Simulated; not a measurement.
# Na12F11O, r2SCAN: a self-consistent calculation at fixed positions

Program: an electronic-structure code (development build), plane waves with its own PAW datasets. The cell is a crystal's, with a point defect. It was generated, and needn't be a real material.

## Input

Lengths are in Å, energies in eV and positions fractional. Keys for the starting density, mixing and convergence are left out.

```yaml
crystal:
  lattice:
    - [0.0, 4.59425775, 4.59425775]
    - [4.59425775, 0.0, 4.59425775]
    - [6.89138662, 6.89138662, 0.0]
  atoms:
    - { symbol: Na, position: [0.0, 0.0, 0.0] }
    - { symbol: Na, position: [0.0, 0.0, 0.333333333] }
    - { symbol: Na, position: [0.0, 0.0, 0.666666667] }
    - { symbol: Na, position: [0.0, 0.5, 0.0] }
    - { symbol: Na, position: [0.0, 0.5, 0.333333333] }
    - { symbol: Na, position: [0.0, 0.5, 0.666666667] }
    - { symbol: Na, position: [0.5, 0.0, 0.0] }
    - { symbol: Na, position: [0.5, 0.0, 0.333333333] }
    - { symbol: Na, position: [0.5, 0.0, 0.666666667] }
    - { symbol: Na, position: [0.5, 0.5, 0.0] }
    - { symbol: Na, position: [0.5, 0.5, 0.333333333] }
    - { symbol: Na, position: [0.5, 0.5, 0.666666667] }
    - { symbol: F, position: [0.25, 0.25, 0.166666667] }
    - { symbol: F, position: [0.25, 0.25, 0.5] }
    - { symbol: F, position: [0.25, 0.25, 0.833333333] }
    - { symbol: F, position: [0.25, 0.75, 0.166666667] }
    - { symbol: F, position: [0.25, 0.75, 0.5] }
    - { symbol: F, position: [0.25, 0.75, 0.833333333] }
    - { symbol: F, position: [0.75, 0.25, 0.166666667] }
    - { symbol: F, position: [0.75, 0.25, 0.5] }
    - { symbol: F, position: [0.75, 0.25, 0.833333333] }
    - { symbol: F, position: [0.75, 0.75, 0.166666667] }
    - { symbol: F, position: [0.75, 0.75, 0.5] }
    - { symbol: O, position: [0.75, 0.75, 0.833333333], spin: 1.0 }
kpoints:
  mp_grid: { grid: [4, 4, 3], shift: [0.5, 0.5, 0.0] }
magnetization:
  spin_polarized: true
scf:
  occupations: { method: fermi_dirac }
hamiltonian:
  pseudopotentials: { kind: paw }
  xc: r2scan
basis:
  ecutwfc: 500
```

## Result

- Free energy: -27371.1786 eV per cell, -1140.4658 eV per atom (its zero depends on the PAW datasets)
- Energy extrapolated to zero smearing: -27371.1785 eV per cell
- Valence electrons: 191
- k-points at the start of the run: 16
- Spin: collinear
- Total spin moment of the cell: about 1.0 μB

Electrons near each atom are the smooth valence density's integral over a sphere (radii in Å: Na 1.40, F 0.96, O 0.95). The spheres may overlap, only waves up to 11 Å⁻¹ are summed, and the values aren't ionic charges. The spin moments are the program's own, from other spheres that don't overlap.

| Atom | Electrons | Spin moment, μB |
|---|---|---|
| Na 1 | 8.47 | 0.00 |
| Na 2 | 8.47 | 0.00 |
| Na 3 | 8.50 | 0.00 |
| Na 4 | 8.49 | 0.00 |
| Na 5 | 8.47 | 0.00 |
| Na 6 | 8.49 | 0.00 |
| Na 7 | 8.49 | 0.00 |
| Na 8 | 8.47 | 0.00 |
| Na 9 | 8.49 | 0.00 |
| Na 10 | 8.50 | 0.00 |
| Na 11 | 8.47 | 0.00 |
| Na 12 | 8.47 | 0.00 |
| F 13 | 6.76 | 0.00 |
| F 14 | 6.76 | 0.00 |
| F 15 | 6.76 | 0.00 |
| F 16 | 6.76 | 0.00 |
| F 17 | 6.76 | 0.00 |
| F 18 | 6.75 | 0.01 |
| F 19 | 6.76 | 0.00 |
| F 20 | 6.76 | 0.00 |
| F 21 | 6.75 | 0.01 |
| F 22 | 6.75 | 0.01 |
| F 23 | 6.75 | 0.01 |
| O 24 | 5.46 | 0.86 |

Long-wave Fourier components of the smooth valence density, as its integral over the cell times exp(-iG·r), in electrons:

| h k l | d, Å | Re | Im |
|---|---|---|---|
| 0 0 1 | 7.957 | -0.51 | -0.88 |
| 1 1 1 | 5.627 | 0.51 | 0.89 |
| 0 1 0 | 5.305 | 0.00 | -1.11 |
| 1 0 0 | 5.305 | 0.00 | -1.11 |
| 0 1 1 | 5.305 | 0.92 | -0.53 |
| 1 0 1 | 5.305 | 0.92 | -0.53 |
| 1 1 0 | 4.594 | 1.14 | 0.00 |
| 1 1 2 | 4.594 | -0.48 | 0.83 |
| 0 0 2 | 3.979 | 0.53 | -0.91 |
| 0 1 -1 | 3.860 | -1.00 | -0.58 |
| 1 0 -1 | 3.860 | -1.00 | -0.58 |
| 0 1 2 | 3.860 | 0.90 | 0.52 |
| 1 0 2 | 3.860 | 0.90 | 0.52 |
| 1 -1 0 | 3.249 | -1.22 | 0.00 |

This state isn't known to be the ground state.
